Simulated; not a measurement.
# C2Tb, a composed functional: a self-consistent calculation at fixed positions

Program: an electronic-structure code (development build), plane waves with its own PAW datasets. The system is an isolated atom, molecule or cluster in a periodic box.

## Input

Lengths are in Å, energies in eV and positions fractional. Keys for the starting density, mixing and convergence are left out.

```yaml
crystal:
  lattice:
    - [8.57403, 0.0, 0.0]
    - [0.0, 10.412787, 0.0]
    - [0.0, 0.0, 11.317404]
  atoms:
    - { symbol: C, position: [0.495184126, 0.529181261, 0.543785222] }
    - { symbol: C, position: [0.484310834, 0.601211925, 0.633087629] }
    - { symbol: Tb, position: [0.515689166, 0.398788075, 0.366912371] }
kpoints:
  mp_grid: { grid: [1, 1, 1], shift: [0.0, 0.0, 0.0] }
magnetization:
  spin_polarized: false
scf:
  occupations: { method: gaussian, width: 0.1799 }
  lower_state_search: "off"
hamiltonian:
  pseudopotentials: { kind: paw }
  xc:
    exchange: { pbe: { weight: 1.0, kappa: 1.26, mu: 0.112 } }
    correlation: pbesol
total_charge: 1
basis:
  ecutwfc: 420
```

## Result

- Free energy: -10300.7168 eV per cell, -3433.5723 eV per atom (its zero depends on the PAW datasets)
- Energy extrapolated to zero smearing: -10300.3637 eV per cell
- Valence electrons: 26
- k-points at the start of the run: 1
- Spin: not polarised

Electrons near each atom are the smooth valence density's integral over a sphere (radii in Å: C 1.06, Tb 1.40). The spheres may overlap, only waves up to 11 Å⁻¹ are summed, and the values aren't ionic charges.

| Atom | Electrons |
|---|---|
| C 1 | 4.10 |
| C 2 | 3.85 |
| Tb 3 | 16.75 |

Long-wave Fourier components of the smooth valence density, as its integral over the cell times exp(-iG·r), in electrons:

| h k l | d, Å | Re | Im |
|---|---|---|---|
| 0 0 1 | 11.317 | -18.1 | -8.55 |
| 0 1 0 | 10.413 | -20.8 | -6.97 |
| 1 0 0 | 8.574 | -24.4 | 1.14 |
| 0 1 1 | 7.663 | 5.71 | 10.9 |
| 0 1 -1 | 7.663 | 23.7 | -2.18 |
| 1 0 1 | 6.834 | 18.4 | 7.53 |
| 1 0 -1 | 6.834 | 15.5 | -8.95 |
| 1 1 0 | 6.619 | 20.7 | 5.83 |
| 1 -1 0 | 6.619 | 18.4 | -7.58 |
| 1 1 1 | 5.713 | -7.17 | -10.5 |
| 1 1 -1 | 5.713 | -21.9 | 3.17 |
| 1 -1 1 | 5.713 | -22.6 | -1.03 |
| 1 -1 -1 | 5.713 | -3.39 | 10.5 |
| 0 0 2 | 5.659 | 1.37 | 10.2 |

This state isn't known to be the ground state.
